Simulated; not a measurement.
# Li2Pr2O4, r2SCAN +U: a self-consistent calculation at fixed positions

Program: an electronic-structure code (development build), plane waves with its own PAW datasets. The cell is a known structure type with other elements put in, at an estimated volume. It was generated, and needn't be a real material.

## Input

Lengths are in Å, energies in eV and positions fractional. Keys for the starting density, mixing and convergence are left out.

```yaml
crystal:
  lattice:
    - [0.0, 3.76591356, 5.3307546]
    - [-1.63069099, 2.82443763, 0.0]
    - [3.26138198, 1.88296171, -5.3307546]
  atoms:
    - { symbol: Li, position: [0.0, 0.0, 0.5] }
    - { symbol: Li, position: [0.5, 0.0, 0.0] }
    - { symbol: Pr, position: [0.0, 0.0, 0.0] }
    - { symbol: Pr, position: [0.5, 0.0, 0.5] }
    - { symbol: O, position: [0.028, 0.472, 0.236] }
    - { symbol: O, position: [0.528, 0.472, 0.736] }
    - { symbol: O, position: [0.472, 0.528, 0.264] }
    - { symbol: O, position: [0.972, 0.528, 0.764] }
kpoints:
  mp_grid: { grid: [4, 7, 4], shift: [0.0, 0.0, 0.0] }
magnetization:
  spin_polarized: true
scf:
  occupations: { method: fermi_dirac, width: 0.0126 }
hamiltonian:
  pseudopotentials: { kind: paw }
  xc: r2scan
  hubbard:
    projectors: all-electron-ortho-atomic
    sites: [{ species: Pr, l: f, u: 4.8, j: 0.44 }]
basis:
  ecutwfc: 500
```

## Result

- Free energy: -16590.4090 eV per cell, -2073.8011 eV per atom (its zero depends on the PAW datasets)
- Energy extrapolated to zero smearing: -16590.4090 eV per cell
- Valence electrons: 56
- k-points at the start of the run: 58 (the crystal's symmetry wasn't imposed)
- Spin: collinear
- Total spin moment of the cell: about 4.0 μB

Electrons near each atom are the smooth valence density's integral over a sphere (radii in Å: Li 1.40, Pr 1.40, O 0.95). The spheres may overlap, only waves up to 11 Å⁻¹ are summed, and the values aren't ionic charges. The spin moments are the program's own, from other spheres that don't overlap.

| Atom | Electrons | Spin moment, μB |
|---|---|---|
| Li 1 | 2.56 | 0.00 |
| Li 2 | 2.56 | 0.00 |
| Pr 3 | 11.08 | 1.84 |
| Pr 4 | 11.08 | 1.84 |
| O 5 | 5.83 | -0.02 |
| O 6 | 5.83 | -0.02 |
| O 7 | 5.83 | -0.02 |
| O 8 | 5.83 | -0.02 |

Long-wave Fourier components of the smooth valence density, as its integral over the cell times exp(-iG·r), in electrons:

| h k l | d, Å | Re | Im |
|---|---|---|---|
| 1 0 -1 | 5.331 | 20.4 | 0.00 |
| 0 1 1 | 2.782 | 0.02 | 0.00 |
| 2 1 -1 | 2.782 | -0.02 | 0.00 |
| 1 0 1 | 2.781 | 5.17 | 0.00 |
| 1 1 -1 | 2.781 | 5.17 | 0.00 |
| 1 1 1 | 2.781 | 5.17 | 0.00 |
| 2 0 -2 | 2.665 | -1.62 | 0.00 |
| 0 0 2 | 2.663 | -3.66 | 0.00 |
| 0 1 0 | 2.663 | -3.62 | 0.00 |
| 2 1 0 | 2.663 | -3.62 | 0.00 |
| 0 1 2 | 2.307 | 24.3 | 0.00 |
| 2 0 0 | 2.307 | 24.3 | 0.00 |
| 2 1 -2 | 2.307 | 24.3 | 0.00 |
| 1 0 -3 | 2.117 | -2.99 | 0.00 |

This state isn't known to be the ground state. An open f shell has many self-consistent states, and a run often ends in a higher one.
